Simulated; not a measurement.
# RhAgO2, r2SCAN: a self-consistent calculation at fixed positions

Program: an electronic-structure code (development build), plane waves with its own PAW datasets. The cell is a known structure type with other elements put in, at an estimated volume. It was generated, and needn't be a real material.

## Input

Lengths are in Å, energies in eV and positions fractional. Keys for the starting density, mixing and convergence are left out.

```yaml
crystal:
  lattice:
    - [3.012667, 0.0, 0.0]
    - [-1.506334, 2.609048, 0.0]
    - [0.0, -1.739362, 6.276813]
  atoms:
    - { symbol: Rh, position: [0.5, 0.0, 0.5] }
    - { symbol: Ag, position: [0.0, 0.0, 0.0] }
    - { symbol: O, position: [0.1155, 0.231, 0.3465] }
    - { symbol: O, position: [0.8845, 0.769, 0.6535] }
kpoints:
  mp_grid: { grid: [7, 7, 3], shift: [0.0, 0.0, 0.0] }
magnetization:
  spin_polarized: false
scf:
  occupations: { method: fermi_dirac }
  lower_state_search: "off"
hamiltonian:
  pseudopotentials: { kind: paw }
  xc: r2scan
basis:
  ecutwfc: 500
```

## Result

- Free energy: -15153.9022 eV per cell, -3788.4756 eV per atom (its zero depends on the PAW datasets)
- Energy extrapolated to zero smearing: -15153.9008 eV per cell
- Valence electrons: 48
- k-points at the start of the run: 44
- Spin: not polarised

Electrons near each atom are the smooth valence density's integral over a sphere (radii in Å: Rh 1.40, Ag 1.40, O 0.95). The spheres may overlap, only waves up to 11 Å⁻¹ are summed, and the values aren't ionic charges.

| Atom | Electrons |
|---|---|
| Rh 1 | 17.04 |
| Ag 2 | 18.04 |
| O 3 | 5.77 |
| O 4 | 5.77 |

Long-wave Fourier components of the smooth valence density, as the integral over the cell of the density times exp(-iG·r), in electrons:

| h k l | d, Å | Re | Im |
|---|---|---|---|
| 0 0 1 | 6.277 | -4.34 | 0.00 |
| 0 0 2 | 3.138 | 20.8 | 0.00 |
| 0 1 -1 | 2.584 | 7.83 | 0.00 |
| 1 0 0 | 2.584 | 7.83 | 0.00 |
| 1 -1 0 | 2.584 | 7.83 | 0.00 |
| 0 1 0 | 2.514 | 20.9 | 0.00 |
| 1 -1 1 | 2.514 | 20.9 | 0.00 |
| 1 0 -1 | 2.514 | 20.9 | 0.00 |
| 0 1 -2 | 2.282 | 11.1 | 0.00 |
| 1 0 1 | 2.282 | 11.1 | 0.00 |
| 1 -1 -1 | 2.282 | 11.1 | 0.00 |
| 0 1 1 | 2.145 | -4.00 | 0.00 |
| 1 -1 2 | 2.145 | -4.00 | 0.00 |
| 1 0 -2 | 2.145 | -4.00 | 0.00 |

This state isn't known to be the ground state.
